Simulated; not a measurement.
# B3N6LiSr4, r2SCAN: a self-consistent calculation at fixed positions

Program: an electronic-structure code (development build), plane waves with its own PAW datasets. The cell matches entry 8103449 of the Crystallography Open Database, at 1.016 times its volume per atom.

## Input

Lengths are in Å, energies in eV and positions fractional. Keys for the starting density, mixing and convergence are left out.

```yaml
crystal:
  lattice:
    - [-3.747133, 3.747133, 3.747133]
    - [3.747133, -3.747133, 3.747133]
    - [3.747133, 3.747133, -3.747133]
  atoms:
    - { symbol: B, position: [0.0, 0.5, 0.5] }
    - { symbol: B, position: [0.5, 0.0, 0.5] }
    - { symbol: B, position: [0.5, 0.5, 0.0] }
    - { symbol: "N", position: [0.0, 0.3179, 0.3179] }
    - { symbol: "N", position: [0.3179, 0.0, 0.3179] }
    - { symbol: "N", position: [0.0, 0.6821, 0.6821] }
    - { symbol: "N", position: [0.6821, 0.0, 0.6821] }
    - { symbol: "N", position: [0.3179, 0.3179, 0.0] }
    - { symbol: "N", position: [0.6821, 0.6821, 0.0] }
    - { symbol: Li, position: [0.0, 0.0, 0.0] }
    - { symbol: Sr, position: [0.5, 0.5, 0.5] }
    - { symbol: Sr, position: [0.5, 0.0, 0.0] }
    - { symbol: Sr, position: [0.0, 0.0, 0.5] }
    - { symbol: Sr, position: [0.0, 0.5, 0.0] }
kpoints:
  mp_grid: { grid: [4, 4, 4], shift: [0.5, 0.5, 0.5] }
magnetization:
  spin_polarized: false
scf:
  occupations: { method: fermi_dirac }
  lower_state_search: "off"
hamiltonian:
  pseudopotentials: { kind: paw }
  xc: r2scan
basis:
  ecutwfc: 500
```

## Result

- Free energy: -17221.9813 eV per cell, -1230.1415 eV per atom (its zero depends on the PAW datasets)
- Energy extrapolated to zero smearing: -17221.9813 eV per cell
- Valence electrons: 82
- k-points at the start of the run: 6
- Spin: not polarised

Electrons near each atom are the smooth valence density's integral over a sphere (radii in Å: B 1.15, N 1.02, Li 1.40, Sr 1.40). The spheres may overlap, only waves up to 11 Å⁻¹ are summed, and the values aren't ionic charges.

| Atom | Electrons |
|---|---|
| B 1 | 4.26 |
| B 2 | 4.26 |
| B 3 | 4.26 |
| N 4 | 5.08 |
| N 5 | 5.08 |
| N 6 | 5.08 |
| N 7 | 5.08 |
| N 8 | 5.08 |
| N 9 | 5.08 |
| Li 10 | 2.71 |
| Sr 11 | 8.07 |
| Sr 12 | 8.07 |
| Sr 13 | 8.07 |
| Sr 14 | 8.07 |

Long-wave Fourier components of the smooth valence density, as its integral over the cell times exp(-iG·r), in electrons:

| h k l | d, Å | Re | Im |
|---|---|---|---|
| 0 0 1 | 5.299 | 1.87 | 0.00 |
| 0 1 0 | 5.299 | 1.87 | 0.00 |
| 0 1 -1 | 5.299 | 1.87 | 0.00 |
| 1 0 0 | 5.299 | 1.87 | 0.00 |
| 1 0 -1 | 5.299 | 1.87 | 0.00 |
| 1 -1 0 | 5.299 | 1.87 | 0.00 |
| 1 1 -1 | 3.747 | -5.19 | 0.00 |
| 1 -1 1 | 3.747 | -5.19 | 0.00 |
| 1 -1 -1 | 3.747 | -5.19 | 0.00 |
| 0 1 1 | 3.059 | -10.3 | 0.00 |
| 0 1 -2 | 3.059 | -10.3 | 0.00 |
| 0 2 -1 | 3.059 | -10.3 | 0.00 |
| 1 0 1 | 3.059 | -10.3 | 0.00 |
| 1 1 0 | 3.059 | -10.3 | 0.00 |

This state isn't known to be the ground state.
